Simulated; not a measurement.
# Pt3Er3Ge3, PBE: a self-consistent calculation at fixed positions

Program: an electronic-structure code (development build), plane waves with its own PAW datasets. The cell is a known structure type with other elements put in, at an estimated volume. It was generated, and needn't be a real material.

## Input

Lengths are in Å, energies in eV and positions fractional. Keys for the starting density, mixing and convergence are left out.

```yaml
crystal:
  lattice:
    - [7.363997, 0.0, 0.0]
    - [-3.681998, 6.377412, 0.0]
    - [0.0, 0.0, 3.687349]
  atoms:
    - { symbol: Pt, position: [0.3333, 0.6667, 0.0] }
    - { symbol: Pt, position: [0.6667, 0.3333, 0.0] }
    - { symbol: Er, position: [0.585, 0.0, 0.5] }
    - { symbol: Er, position: [0.415, 0.415, 0.5] }
    - { symbol: Er, position: [0.0, 0.585, 0.5] }
    - { symbol: Pt, position: [0.0, 0.0, 0.5] }
    - { symbol: Ge, position: [0.245, 0.0, 0.0] }
    - { symbol: Ge, position: [0.755, 0.755, 0.0] }
    - { symbol: Ge, position: [0.0, 0.245, 0.0] }
kpoints:
  mp_grid: { grid: [3, 3, 5], shift: [0.0, 0.0, 0.0] }
magnetization:
  spin_polarized: false
scf:
  occupations: { method: cold, width: 0.0294 }
  lower_state_search: "off"
hamiltonian:
  pseudopotentials: { kind: paw }
  xc: pbe
basis:
  ecutwfc: 420
```

## Result

- Free energy: -86719.4756 eV per cell, -9635.4973 eV per atom (its zero depends on the PAW datasets)
- Energy extrapolated to zero smearing: -86719.4811 eV per cell
- Valence electrons: 162
- k-points at the start of the run: 12
- Spin: not polarised

Electrons near each atom are the smooth valence density's integral over a sphere (radii in Å: Pt 1.40, Er 1.40, Ge 1.40). The spheres may overlap, only waves up to 11 Å⁻¹ are summed, and the values aren't ionic charges.

| Atom | Electrons |
|---|---|
| Pt 1 | 17.02 |
| Pt 2 | 17.02 |
| Er 3 | 20.15 |
| Er 4 | 20.15 |
| Er 5 | 20.15 |
| Pt 6 | 17.24 |
| Ge 7 | 13.04 |
| Ge 8 | 13.04 |
| Ge 9 | 13.04 |

Long-wave Fourier components of the smooth valence density, as the integral over the cell of the density times exp(-iG·r), in electrons:

| h k l | d, Å | Re | Im |
|---|---|---|---|
| 1 0 0 | 6.377 | -0.77 | 0.00 |
| 0 1 0 | 6.377 | -0.77 | 0.00 |
| 1 -1 0 | 6.377 | -0.79 | 0.00 |
| 0 0 1 | 3.687 | -4.03 | 0.00 |
| 1 1 0 | 3.682 | 8.02 | 10.3 |
| 2 -1 0 | 3.682 | 8.02 | -10.3 |
| 1 -2 0 | 3.682 | 8.02 | 10.3 |
| 0 1 1 | 3.192 | -1.50 | 0.00 |
| 0 1 -1 | 3.192 | -1.50 | 0.00 |
| 1 0 1 | 3.192 | -1.50 | 0.00 |
| 1 0 -1 | 3.192 | -1.50 | 0.00 |
| 1 -1 1 | 3.192 | -1.51 | 0.00 |
| 1 -1 -1 | 3.192 | -1.51 | 0.00 |
| 2 0 0 | 3.189 | 19.7 | 0.00 |

This state isn't known to be the ground state. Spin polarisation was switched off, and a magnetic state may lie much lower.
